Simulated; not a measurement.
# MgTm, PBE: a self-consistent calculation at fixed positions

Program: an electronic-structure code (development build), plane waves with its own PAW datasets. The cell matches entry 1522292 of the Crystallography Open Database, at 1.021 times its volume per atom.

## Input

Lengths are in Å, energies in eV and positions fractional. Keys for the starting density, mixing and convergence are left out.

```yaml
crystal:
  lattice:
    - [3.732966, 0.0, 0.0]
    - [0.0, 3.732966, 0.0]
    - [0.0, 0.0, 3.732966]
  atoms:
    - { symbol: Mg, position: [0.0, 0.0, 0.0] }
    - { symbol: Tm, position: [0.5, 0.5, 0.5] }
kpoints:
  mp_grid: { grid: [5, 5, 5], shift: [0.5, 0.5, 0.5] }
magnetization:
  spin_polarized: false
scf:
  occupations: { method: fermi_dirac }
  lower_state_search: "off"
hamiltonian:
  pseudopotentials: { kind: paw }
  xc: pbe
basis:
  ecutwfc: 420
```

## Result

- Free energy: -14835.3563 eV per cell, -7417.6781 eV per atom (its zero depends on the PAW datasets)
- Energy extrapolated to zero smearing: -14835.1689 eV per cell
- Valence electrons: 33
- k-points at the start of the run: 10
- Spin: not polarised

Electrons near each atom are the smooth valence density's integral over a sphere (radii in Å: Mg 1.40, Tm 1.40). The spheres may overlap, only waves up to 11 Å⁻¹ are summed, and the values aren't ionic charges.

| Atom | Electrons |
|---|---|
| Mg 1 | 9.03 |
| Tm 2 | 20.92 |

Long-wave Fourier components of the smooth valence density, as its integral over the cell times exp(-iG·r), in electrons:

| h k l | d, Å | Re | Im |
|---|---|---|---|
| 0 0 1 | 3.733 | -9.79 | 0.00 |
| 0 1 0 | 3.733 | -9.79 | 0.00 |
| 1 0 0 | 3.733 | -9.79 | 0.00 |
| 0 1 1 | 2.640 | 21.2 | 0.00 |
| 0 1 -1 | 2.640 | 21.2 | 0.00 |
| 1 0 1 | 2.640 | 21.2 | 0.00 |
| 1 0 -1 | 2.640 | 21.2 | 0.00 |
| 1 1 0 | 2.640 | 21.2 | 0.00 |
| 1 -1 0 | 2.640 | 21.2 | 0.00 |
| 1 1 1 | 2.155 | -6.60 | 0.00 |
| 1 1 -1 | 2.155 | -6.60 | 0.00 |
| 1 -1 1 | 2.155 | -6.60 | 0.00 |
| 1 -1 -1 | 2.155 | -6.60 | 0.00 |
| 0 0 2 | 1.867 | 16.4 | 0.00 |

This state isn't known to be the ground state.
